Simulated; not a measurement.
# K2PtBr6, r2SCAN: a self-consistent calculation at fixed positions

Program: an electronic-structure code (development build), plane waves with its own PAW datasets. The cell is a known structure type with other elements put in, at an estimated volume. It was generated, and needn't be a real material.

## Input

Lengths are in Å, energies in eV and positions fractional. Keys for the starting density, mixing and convergence are left out.

```yaml
crystal:
  lattice:
    - [0.0, 5.056975, 5.056975]
    - [5.056975, 0.0, 5.056975]
    - [5.056975, 5.056975, 0.0]
  atoms:
    - { symbol: K, position: [0.25, 0.25, 0.25] }
    - { symbol: K, position: [0.75, 0.75, 0.75] }
    - { symbol: Pt, position: [0.0, 0.0, 0.0] }
    - { symbol: Br, position: [0.76074, 0.23926, 0.23926] }
    - { symbol: Br, position: [0.23926, 0.76074, 0.23926] }
    - { symbol: Br, position: [0.23926, 0.76074, 0.76074] }
    - { symbol: Br, position: [0.76074, 0.23926, 0.76074] }
    - { symbol: Br, position: [0.23926, 0.23926, 0.76074] }
    - { symbol: Br, position: [0.76074, 0.76074, 0.23926] }
kpoints:
  mp_grid: { grid: [3, 3, 3], shift: [0.0, 0.0, 0.0] }
magnetization:
  spin_polarized: false
scf:
  occupations: { method: gaussian, width: 0.0103 }
  lower_state_search: "off"
hamiltonian:
  pseudopotentials: { kind: paw }
  xc: r2scan
basis:
  ecutwfc: 500
```

## Result

- Free energy: -32389.0997 eV per cell, -3598.7889 eV per atom (its zero depends on the PAW datasets)
- Energy extrapolated to zero smearing: -32389.0997 eV per cell
- Valence electrons: 78
- k-points at the start of the run: 4
- Spin: not polarised

Electrons near each atom are the smooth valence density's integral over a sphere (radii in Å: K 1.40, Pt 1.40, Br 1.40). The spheres may overlap, only waves up to 11 Å⁻¹ are summed, and the values aren't ionic charges.

| Atom | Electrons |
|---|---|
| K 1 | 7.79 |
| K 2 | 7.79 |
| Pt 3 | 17.25 |
| Br 4 | 6.17 |
| Br 5 | 6.17 |
| Br 6 | 6.17 |
| Br 7 | 6.17 |
| Br 8 | 6.17 |
| Br 9 | 6.17 |

Long-wave Fourier components of the smooth valence density, as its integral over the cell times exp(-iG·r), in electrons:

| h k l | d, Å | Re | Im |
|---|---|---|---|
| 0 0 1 | 5.839 | 17.7 | 0.00 |
| 0 1 0 | 5.839 | 17.7 | 0.00 |
| 1 0 0 | 5.839 | 17.7 | 0.00 |
| 1 1 1 | 5.839 | 17.7 | 0.00 |
| 0 1 1 | 5.057 | 11.1 | 0.00 |
| 1 0 1 | 5.057 | 11.1 | 0.00 |
| 1 1 0 | 5.057 | 11.1 | 0.00 |
| 1 2 1 | 3.576 | 16.3 | 0.00 |
| 2 1 1 | 3.576 | 16.3 | 0.00 |
| 0 1 -1 | 3.576 | 16.3 | 0.00 |
| 1 0 -1 | 3.576 | 16.3 | 0.00 |
| 1 1 2 | 3.576 | 16.3 | 0.00 |
| 1 -1 0 | 3.576 | 16.3 | 0.00 |
| 0 1 2 | 3.050 | 10.6 | 0.00 |

This state isn't known to be the ground state.
